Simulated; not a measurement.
# N3Sm9In3, PBEsol: a self-consistent calculation at fixed positions

Program: an electronic-structure code (development build), plane waves with its own PAW datasets. The cell is a slab in vacuum. It was generated, and needn't be a real material.

## Input

Lengths are in Å, energies in eV and positions fractional. Keys for the starting density, mixing and convergence are left out.

```yaml
crystal:
  lattice:
    - [4.925438, 0.0, 0.0]
    - [-0.004381, -4.918142, 0.0]
    - [0.0, 0.0, 29.59920479]
  atoms:
    - { symbol: "N", position: [0.488072, 0.487082, 0.36013754] }
    - { symbol: "N", position: [0.489773, 0.508571, 0.53400781] }
    - { symbol: "N", position: [0.540006, 0.469297, 0.71283012] }
    - { symbol: Sm, position: [0.99702, 0.557415, 0.35816335] }
    - { symbol: Sm, position: [0.963476, 0.506319, 0.53910273] }
    - { symbol: Sm, position: [0.001208, 0.464733, 0.69960581] }
    - { symbol: Sm, position: [0.513995, 0.619281, 0.28871804] }
    - { symbol: Sm, position: [0.546561, 0.546085, 0.45104808] }
    - { symbol: Sm, position: [0.545447, 0.547044, 0.61429202] }
    - { symbol: Sm, position: [0.518736, 0.964697, 0.37836879] }
    - { symbol: Sm, position: [0.50052, 0.960776, 0.53962808] }
    - { symbol: Sm, position: [0.55632, 0.977666, 0.69654432] }
    - { symbol: In, position: [0.000136, 0.09333, 0.28716988] }
    - { symbol: In, position: [0.98584, 0.050219, 0.44953911] }
    - { symbol: In, position: [0.966513, 0.003694, 0.61192403] }
kpoints:
  mp_grid: { grid: [4, 4, 1], shift: [0.0, 0.0, 0.0] }
magnetization:
  spin_polarized: false
scf:
  occupations: { method: fermi_dirac }
  lower_state_search: "off"
hamiltonian:
  pseudopotentials: { kind: paw }
  xc: pbesol
efield:
  axis: 3
  dipole_correction: true
basis:
  ecutwfc: 420
```

## Result

- Free energy: -90984.3597 eV per cell, -6065.6240 eV per atom (its zero depends on the PAW datasets)
- Energy extrapolated to zero smearing: -90981.1833 eV per cell
- Valence electrons: 198
- k-points at the start of the run: 10
- Spin: not polarised

Electrons near each atom are the smooth valence density's integral over a sphere (radii in Å: N 1.02, Sm 1.40, In 1.40). The spheres may overlap, only waves up to 11 Å⁻¹ are summed, and the values aren't ionic charges.

| Atom | Electrons |
|---|---|
| N 1 | 4.78 |
| N 2 | 4.82 |
| N 3 | 4.64 |
| Sm 4 | 13.82 |
| Sm 5 | 13.84 |
| Sm 6 | 13.77 |
| Sm 7 | 13.83 |
| Sm 8 | 13.77 |
| Sm 9 | 13.87 |
| Sm 10 | 13.85 |
| Sm 11 | 13.88 |
| Sm 12 | 13.76 |
| In 13 | 11.45 |
| In 14 | 11.50 |
| In 15 | 11.60 |

Long-wave Fourier components of the smooth valence density, as the integral over the cell of the density times exp(-iG·r), in electrons:

| h k l | d, Å | Re | Im |
|---|---|---|---|
| 0 0 1 | 29.599 | -128 | -1.43 |
| 0 0 2 | 14.800 | 1.29 | -0.78 |
| 0 0 3 | 9.866 | 45.7 | 4.06 |
| 0 0 4 | 7.400 | -4.31 | -6.67 |
| 0 0 5 | 5.920 | -27.2 | 11.7 |
| 0 0 6 | 4.933 | 0.61 | -17.0 |
| 1 0 0 | 4.925 | -17.4 | 20.5 |
| 0 1 0 | 4.918 | -16.4 | 14.9 |
| 1 0 1 | 4.859 | 6.37 | -15.4 |
| 1 0 -1 | 4.859 | 18.5 | -12.4 |
| 0 1 1 | 4.852 | 15.7 | -12.6 |
| 0 1 -1 | 4.852 | 3.45 | -9.66 |
| 1 0 2 | 4.673 | 2.23 | 0.82 |
| 1 0 -2 | 4.673 | -8.56 | 2.30 |

This state isn't known to be the ground state. Spin polarisation was switched off, and a magnetic state may lie much lower.
